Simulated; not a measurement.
# La2Co2AlC, PBE: a self-consistent calculation at fixed positions

Program: an electronic-structure code (development build), plane waves with its own PAW datasets. The cell matches entry 7713548 of the Crystallography Open Database, at 1.033 times its volume per atom.

## Input

Lengths are in Å, energies in eV and positions fractional. Keys for the starting density, mixing and convergence are left out.

```yaml
crystal:
  lattice:
    - [-2.114803, 3.091308, 4.594936]
    - [4.229605, 0.0, 0.0]
    - [2.114803, 3.091308, -4.594936]
  atoms:
    - { symbol: La, position: [0.18923, 0.68923, 0.81077] }
    - { symbol: La, position: [0.81077, 0.31077, 0.18923] }
    - { symbol: Co, position: [0.29332, 1.0, 0.29332] }
    - { symbol: Co, position: [0.70668, 1.0, 0.70668] }
    - { symbol: Al, position: [0.5, 0.5, 0.5] }
    - { symbol: C, position: [0.0, 0.0, 0.0] }
kpoints:
  mp_grid: { grid: [4, 5, 4], shift: [0.0, 0.5, 0.0] }
magnetization:
  spin_polarized: false
scf:
  occupations: { method: fermi_dirac }
  lower_state_search: "off"
hamiltonian:
  pseudopotentials: { kind: paw }
  xc: pbe
basis:
  ecutwfc: 420
```

## Result

- Free energy: -23543.0365 eV per cell, -3923.8394 eV per atom (its zero depends on the PAW datasets)
- Energy extrapolated to zero smearing: -23542.9610 eV per cell
- Valence electrons: 63
- k-points at the start of the run: 27
- Spin: not polarised

Electrons near each atom are the smooth valence density's integral over a sphere (radii in Å: La 1.40, Co 1.39, Al 1.40, C 1.06). The spheres may overlap, only waves up to 11 Å⁻¹ are summed, and the values aren't ionic charges.

| Atom | Electrons |
|---|---|
| La 1 | 8.21 |
| La 2 | 8.21 |
| Co 3 | 17.08 |
| Co 4 | 17.08 |
| Al 5 | 2.26 |
| C 6 | 3.87 |

Long-wave Fourier components of the smooth valence density, as its integral over the cell times exp(-iG·r), in electrons:

| h k l | d, Å | Re | Im |
|---|---|---|---|
| 0 0 1 | 5.130 | -1.05 | 0.00 |
| 1 0 0 | 5.130 | -1.05 | 0.00 |
| 1 0 -1 | 4.595 | 24.8 | 0.00 |
| 0 1 0 | 3.842 | 25.7 | 0.00 |
| 1 -1 -1 | 3.842 | 25.7 | 0.00 |
| 0 1 1 | 3.491 | -13.8 | 0.00 |
| 1 -1 0 | 3.491 | -13.8 | 0.00 |
| 1 0 1 | 3.091 | -10.5 | 0.00 |
| 0 1 -1 | 2.780 | 1.06 | 0.00 |
| 1 1 0 | 2.780 | 1.06 | 0.00 |
| 1 -1 -2 | 2.780 | 1.06 | 0.00 |
| 2 -1 -1 | 2.780 | 1.06 | 0.00 |
| 1 0 -2 | 2.745 | -10.8 | 0.00 |
| 2 0 -1 | 2.745 | -10.8 | 0.00 |

This state isn't known to be the ground state.
